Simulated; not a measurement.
# P2CaZn2, r2SCAN: a self-consistent calculation at fixed positions

Program: an electronic-structure code (development build), plane waves with its own PAW datasets. The cell is a known structure type with other elements put in, at an estimated volume. It was generated, and needn't be a real material.

## Input

Lengths are in Å, energies in eV and positions fractional. Keys for the starting density, mixing and convergence are left out.

```yaml
crystal:
  lattice:
    - [4.057236, 0.0, 0.0]
    - [-2.028618, 3.513672, 0.0]
    - [0.0, 0.0, 6.833548]
  atoms:
    - { symbol: P, position: [0.3333, 0.6667, 0.2583] }
    - { symbol: P, position: [0.6667, 0.3333, 0.7417] }
    - { symbol: Ca, position: [0.0, 0.0, 0.0] }
    - { symbol: Zn, position: [0.3333, 0.6667, 0.6303] }
    - { symbol: Zn, position: [0.6667, 0.3333, 0.3697] }
kpoints:
  mp_grid: { grid: [5, 5, 3], shift: [0.0, 0.0, 0.0] }
magnetization:
  spin_polarized: false
scf:
  occupations: { method: fermi_dirac }
  lower_state_search: "off"
hamiltonian:
  pseudopotentials: { kind: paw }
  xc: r2scan
basis:
  ecutwfc: 500
```

## Result

- Free energy: -9995.5135 eV per cell, -1999.1027 eV per atom (its zero depends on the PAW datasets)
- Energy extrapolated to zero smearing: -9995.5133 eV per cell
- Valence electrons: 44
- k-points at the start of the run: 24
- Spin: not polarised

Electrons near each atom are the smooth valence density's integral over a sphere (radii in Å: P 1.39, Ca 1.40, Zn 1.40). The spheres may overlap, only waves up to 11 Å⁻¹ are summed, and the values aren't ionic charges.

| Atom | Electrons |
|---|---|
| P 1 | 4.66 |
| P 2 | 4.66 |
| Ca 3 | 8.41 |
| Zn 4 | 11.29 |
| Zn 5 | 11.29 |

Long-wave Fourier components of the smooth valence density, as its integral over the cell times exp(-iG·r), in electrons:

| h k l | d, Å | Re | Im |
|---|---|---|---|
| 0 0 1 | 6.833 | -6.88 | 0.00 |
| 0 1 0 | 3.514 | -5.28 | 0.00 |
| 1 0 0 | 3.514 | -5.28 | 0.00 |
| 1 -1 0 | 3.514 | -5.30 | 0.00 |
| 0 0 2 | 3.417 | 0.27 | 0.00 |
| 0 1 1 | 3.125 | 4.31 | 0.00 |
| 0 1 -1 | 3.125 | 19.2 | 0.00 |
| 1 0 1 | 3.125 | 19.2 | 0.00 |
| 1 0 -1 | 3.125 | 4.31 | 0.00 |
| 1 -1 1 | 3.125 | 4.32 | 0.00 |
| 1 -1 -1 | 3.125 | 19.2 | 0.00 |
| 0 1 2 | 2.450 | 18.9 | 0.00 |
| 0 1 -2 | 2.450 | -6.60 | 0.00 |
| 1 0 2 | 2.450 | -6.60 | 0.00 |

This state isn't known to be the ground state.
